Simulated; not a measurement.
# ZnAl3, PBEsol: a self-consistent calculation at fixed positions

Program: an electronic-structure code (development build), plane waves with its own PAW datasets. The cell is a known structure type with other elements put in, then strained and with its atoms displaced. It was generated, and needn't be a real material.

## Input

Lengths are in Å, energies in eV and positions fractional. Keys for the starting density, mixing and convergence are left out.

```yaml
crystal:
  lattice:
    - [-0.005027, 3.839158, 0.004504]
    - [3.836169, -0.005027, 0.003164]
    - [1.912054, 1.912059, -4.250114]
  atoms:
    - { symbol: Zn, position: [0.489265, 0.480978, 0.007489] }
    - { symbol: Al, position: [0.976837, 0.028808, 0.010641] }
    - { symbol: Al, position: [0.714797, 0.212044, 0.541289] }
    - { symbol: Al, position: [0.251135, 0.652641, 0.488926] }
kpoints:
  mp_grid: { grid: [5, 5, 4], shift: [0.5, 0.0, 0.0] }
magnetization:
  spin_polarized: false
scf:
  occupations: { method: fermi_dirac }
  lower_state_search: "off"
hamiltonian:
  pseudopotentials: { kind: paw }
  xc: pbesol
basis:
  ecutwfc: 420
```

## Result

- Free energy: -4853.9253 eV per cell, -1213.4813 eV per atom (its zero depends on the PAW datasets)
- Energy extrapolated to zero smearing: -4853.9002 eV per cell
- Valence electrons: 21
- k-points at the start of the run: 51
- Spin: not polarised

Electrons near each atom are the smooth valence density's integral over a sphere (radii in Å: Zn 1.40, Al 1.40). The spheres may overlap, only waves up to 11 Å⁻¹ are summed, and the values aren't ionic charges.

| Atom | Electrons |
|---|---|
| Zn 1 | 11.45 |
| Al 2 | 2.20 |
| Al 3 | 2.24 |
| Al 4 | 2.25 |

Long-wave Fourier components of the smooth valence density, as its integral over the cell times exp(-iG·r), in electrons:

| h k l | d, Å | Re | Im |
|---|---|---|---|
| 0 0 1 | 4.254 | 8.54 | -0.29 |
| 1 0 0 | 3.502 | -8.45 | -0.51 |
| 0 1 0 | 3.499 | -8.56 | -1.44 |
| 1 0 1 | 3.496 | -8.34 | -0.11 |
| 0 1 1 | 3.495 | -7.64 | -0.67 |
| 1 -1 0 | 2.717 | 7.73 | -0.12 |
| 1 1 1 | 2.710 | 7.67 | 0.83 |
| 1 -1 -1 | 2.290 | 6.97 | -0.04 |
| 1 -1 1 | 2.289 | 6.93 | -0.68 |
| 1 1 0 | 2.289 | 6.85 | 1.28 |
| 1 0 -1 | 2.284 | -7.02 | -0.82 |
| 1 1 2 | 2.283 | 6.93 | 0.64 |
| 0 1 -1 | 2.282 | -6.95 | -1.15 |
| 0 1 2 | 2.279 | -7.10 | -0.18 |

This state isn't known to be the ground state.
